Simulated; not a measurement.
# O9K, PBE: a self-consistent calculation at fixed positions

Program: an electronic-structure code (development build), plane waves with its own PAW datasets. The system is an isolated atom, molecule or cluster in a periodic box.

## Input

Lengths are in Å, energies in eV and positions fractional. Keys for the starting density, mixing and convergence are left out.

```yaml
crystal:
  lattice:
    - [14.527507, 0.0, 0.0]
    - [0.0, 14.598626, 0.0]
    - [0.0, 0.0, 13.927741]
  atoms:
    - { symbol: O, position: [0.676752545, 0.455852923, 0.459168255] }
    - { symbol: O, position: [0.58000793, 0.654891087, 0.504392904] }
    - { symbol: O, position: [0.323247455, 0.516151049, 0.365165447] }
    - { symbol: O, position: [0.438767732, 0.678327278, 0.469854973] }
    - { symbol: O, position: [0.597866769, 0.352157989, 0.393134348] }
    - { symbol: O, position: [0.383417154, 0.3854454, 0.337167357] }
    - { symbol: K, position: [0.484193751, 0.4846528, 0.482099978] }
    - { symbol: O, position: [0.438058864, 0.321672722, 0.563855756] }
    - { symbol: O, position: [0.554282223, 0.482882642, 0.662832643] }
    - { symbol: O, position: [0.338951403, 0.517002475, 0.608607627] }
kpoints:
  mp_grid: { grid: [1, 1, 1], shift: [0.0, 0.0, 0.0] }
magnetization:
  spin_polarized: true
scf:
  occupations: { method: fermi_dirac }
hamiltonian:
  pseudopotentials: { kind: paw }
  xc: pbe
basis:
  ecutwfc: 420
```

## Result

- Free energy: -6601.9142 eV per cell, -660.1914 eV per atom (its zero depends on the PAW datasets)
- Energy extrapolated to zero smearing: -6601.7554 eV per cell
- Valence electrons: 63
- k-points at the start of the run: 1
- Spin: collinear
- Total spin moment of the cell: about 17.0 μB

Electrons near each atom are the smooth valence density's integral over a sphere (radii in Å: O 0.95, K 1.40). The spheres may overlap, only waves up to 11 Å⁻¹ are summed, and the values aren't ionic charges. The spin moments are the program's own, from other spheres that don't overlap.

| Atom | Electrons | Spin moment, μB |
|---|---|---|
| O 1 | 5.07 | 1.66 |
| O 2 | 5.07 | 1.67 |
| O 3 | 5.06 | 1.68 |
| O 4 | 5.06 | 1.68 |
| O 5 | 5.07 | 1.66 |
| O 6 | 5.06 | 1.68 |
| K 7 | 7.86 | -0.01 |
| O 8 | 5.06 | 1.79 |
| O 9 | 5.06 | 1.78 |
| O 10 | 5.05 | 1.81 |

Long-wave Fourier components of the smooth valence density, as its integral over the cell times exp(-iG·r), in electrons:

| h k l | d, Å | Re | Im |
|---|---|---|---|
| 0 1 0 | 14.599 | -48.3 | -5.60 |
| 1 0 0 | 14.527 | -47.8 | -6.04 |
| 0 0 1 | 13.928 | -50.6 | -5.50 |
| 1 1 0 | 10.298 | 35.8 | 9.15 |
| 1 -1 0 | 10.298 | 35.0 | 1.25 |
| 0 1 1 | 10.077 | 34.8 | 5.66 |
| 0 1 -1 | 10.077 | 41.2 | -1.12 |
| 1 0 1 | 10.054 | 36.8 | 5.10 |
| 1 0 -1 | 10.054 | 41.0 | 0.47 |
| 1 1 1 | 8.280 | -24.6 | -5.35 |
| 1 1 -1 | 8.280 | -33.1 | -1.77 |
| 1 -1 1 | 8.280 | -26.9 | -0.97 |
| 1 -1 -1 | 8.280 | -27.9 | -1.15 |
| 0 2 0 | 7.299 | 19.1 | 9.09 |

This state isn't known to be the ground state.
